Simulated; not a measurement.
# IrSn, a composed functional: a self-consistent calculation at fixed positions

Program: an electronic-structure code (development build), plane waves with its own PAW datasets. The cell is a known structure type with other elements put in, then strained and with its atoms displaced. It was generated, and needn't be a real material.

## Input

Lengths are in Å, energies in eV and positions fractional. Keys for the starting density, mixing and convergence are left out.

```yaml
crystal:
  lattice:
    - [3.354173, 0.00045, -0.011186]
    - [0.00045, 3.336697, -0.00198]
    - [-0.011186, -0.00198, 3.331167]
  atoms:
    - { symbol: Ir, position: [0.458017, 0.51556, 0.511644], spin: 1.0 }
    - { symbol: Sn, position: [0.943574, 0.991389, 0.037165] }
kpoints:
  mp_grid: { grid: [3, 3, 3], shift: [0, 0, 0] }
magnetization:
  spin_polarized: true
scf:
  occupations: { method: fermi_dirac }
hamiltonian:
  pseudopotentials: { kind: paw }
  xc: { exchange: pbesol, correlation: pbesol, exx: { coeff: 0.054 } }
basis:
  ecutwfc: 420
```

## Result

The hybrid ran on the mesh above. Its free energy and density were then corrected to a 5×5×5 mesh, by adding the change that a PBEsol run showed between the two meshes.

- Free energy: -17761.6422 eV per cell, -8880.8211 eV per atom (its zero depends on the PAW datasets)
- Valence electrons: 31
- k-points at the start of the run: 14
- Spin: collinear, with every site's spin moment under 0.01 μB

Electrons near each atom are the smooth valence density's integral over a sphere (radii in Å: Ir 1.40, Sn 1.40). The spheres may overlap, only waves up to 11 Å⁻¹ are summed, and the values aren't ionic charges.

| Atom | Electrons |
|---|---|
| Ir 1 | 15.87 |
| Sn 2 | 12.30 |

Long-wave Fourier components of the smooth valence density, as its integral over the cell times exp(-iG·r), in electrons:

| h k l | d, Å | Re | Im |
|---|---|---|---|
| 1 0 0 | 3.354 | -2.33 | 0.22 |
| 0 1 0 | 3.337 | -2.10 | 1.57 |
| 0 0 1 | 3.331 | -2.35 | -1.26 |
| 1 0 -1 | 2.372 | 12.4 | 6.03 |
| 1 1 0 | 2.366 | 13.3 | 3.77 |
| 1 -1 0 | 2.365 | 13.1 | 4.54 |
| 0 1 -1 | 2.359 | 13.6 | 1.61 |
| 0 1 1 | 2.356 | 13.6 | -2.40 |
| 1 0 1 | 2.356 | 13.6 | 2.18 |
| 1 1 -1 | 1.934 | -1.16 | 1.73 |
| 1 -1 -1 | 1.932 | -0.52 | 0.30 |
| 1 -1 1 | 1.925 | -0.10 | -1.17 |
| 1 1 1 | 1.924 | -0.36 | 0.38 |
| 2 0 0 | 1.677 | 6.43 | 4.58 |

This state isn't known to be the ground state.
